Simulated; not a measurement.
# Ir2Se2Tl, a composed functional: a self-consistent calculation at fixed positions

Program: an electronic-structure code (development build), plane waves with its own PAW datasets. The cell is a known structure type with other elements put in, then strained and with its atoms displaced. It was generated, and needn't be a real material.

## Input

Lengths are in Å, energies in eV and positions fractional. Keys for the starting density, mixing and convergence are left out.

```yaml
crystal:
  lattice:
    - [0.028801, 3.947869, -0.012993]
    - [3.820031, 0.028801, -0.00765]
    - [1.937683, 2.010869, -6.593799]
  atoms:
    - { symbol: Ir, position: [0.74808, 0.265767, 0.505832], spin: 1.0 }
    - { symbol: Ir, position: [0.240443, 0.753829, 0.489211], spin: 1.0 }
    - { symbol: Se, position: [0.354795, 0.352108, 0.281643], spin: 0.0 }
    - { symbol: Se, position: [0.646655, 0.657894, 0.719369], spin: 0.0 }
    - { symbol: Tl, position: [0.006599, 0.011416, 0.001953], spin: 0.0 }
kpoints:
  mp_grid: { grid: [3, 3, 2], shift: [0, 0, 0] }
magnetization:
  spin_polarized: true
scf:
  occupations: { method: fermi_dirac, width: 0.0597 }
hamiltonian:
  pseudopotentials: { kind: paw }
  xc:
    exchange: pbe
    correlation: pbe
    exx: { coeff: 0.213, omega: 0.21 }
basis:
  ecutwfc: 420
```

## Result

The hybrid ran on the mesh above. Its free energy and density were then corrected to a 5×5×3 mesh, by adding the change that a PBE run showed between the two meshes.

- Free energy: -46260.4500 eV per cell, -9252.0900 eV per atom (its zero depends on the PAW datasets)
- Valence electrons: 79
- k-points at the start of the run: 10
- Spin: collinear
- Total spin moment of the cell: about 0.1 μB

Electrons near each atom are the smooth valence density's integral over a sphere (radii in Å: Ir 1.40, Se 1.40, Tl 1.40). The spheres may overlap, only waves up to 11 Å⁻¹ are summed, and the values aren't ionic charges. The spin moments are the program's own, from other spheres that don't overlap.

| Atom | Electrons | Spin moment, μB |
|---|---|---|
| Ir 1 | 16.37 | 0.02 |
| Ir 2 | 16.39 | 0.02 |
| Se 3 | 15.55 | 0.00 |
| Se 4 | 15.48 | 0.00 |
| Tl 5 | 11.18 | 0.01 |

Long-wave Fourier components of the smooth valence density, as its integral over the cell times exp(-iG·r), in electrons:

| h k l | d, Å | Re | Im |
|---|---|---|---|
| 0 0 1 | 6.583 | -24.6 | -0.59 |
| 1 0 1 | 3.788 | -9.60 | -0.43 |
| 1 0 0 | 3.774 | -5.88 | -0.26 |
| 0 1 1 | 3.672 | -6.39 | -0.22 |
| 0 1 0 | 3.665 | -6.48 | -0.10 |
| 0 0 2 | 3.292 | 7.93 | 0.63 |
| 1 0 2 | 2.945 | 27.7 | -0.47 |
| 1 0 -1 | 2.925 | 26.3 | -0.21 |
| 0 1 2 | 2.887 | 21.5 | -1.22 |
| 0 1 -1 | 2.876 | 25.4 | -0.91 |
| 1 1 1 | 2.765 | 8.44 | -1.41 |
| 1 -1 0 | 2.725 | 8.54 | -1.03 |
| 1 1 2 | 2.557 | 20.5 | -0.62 |
| 1 1 0 | 2.543 | 16.4 | -0.85 |

This state isn't known to be the ground state.
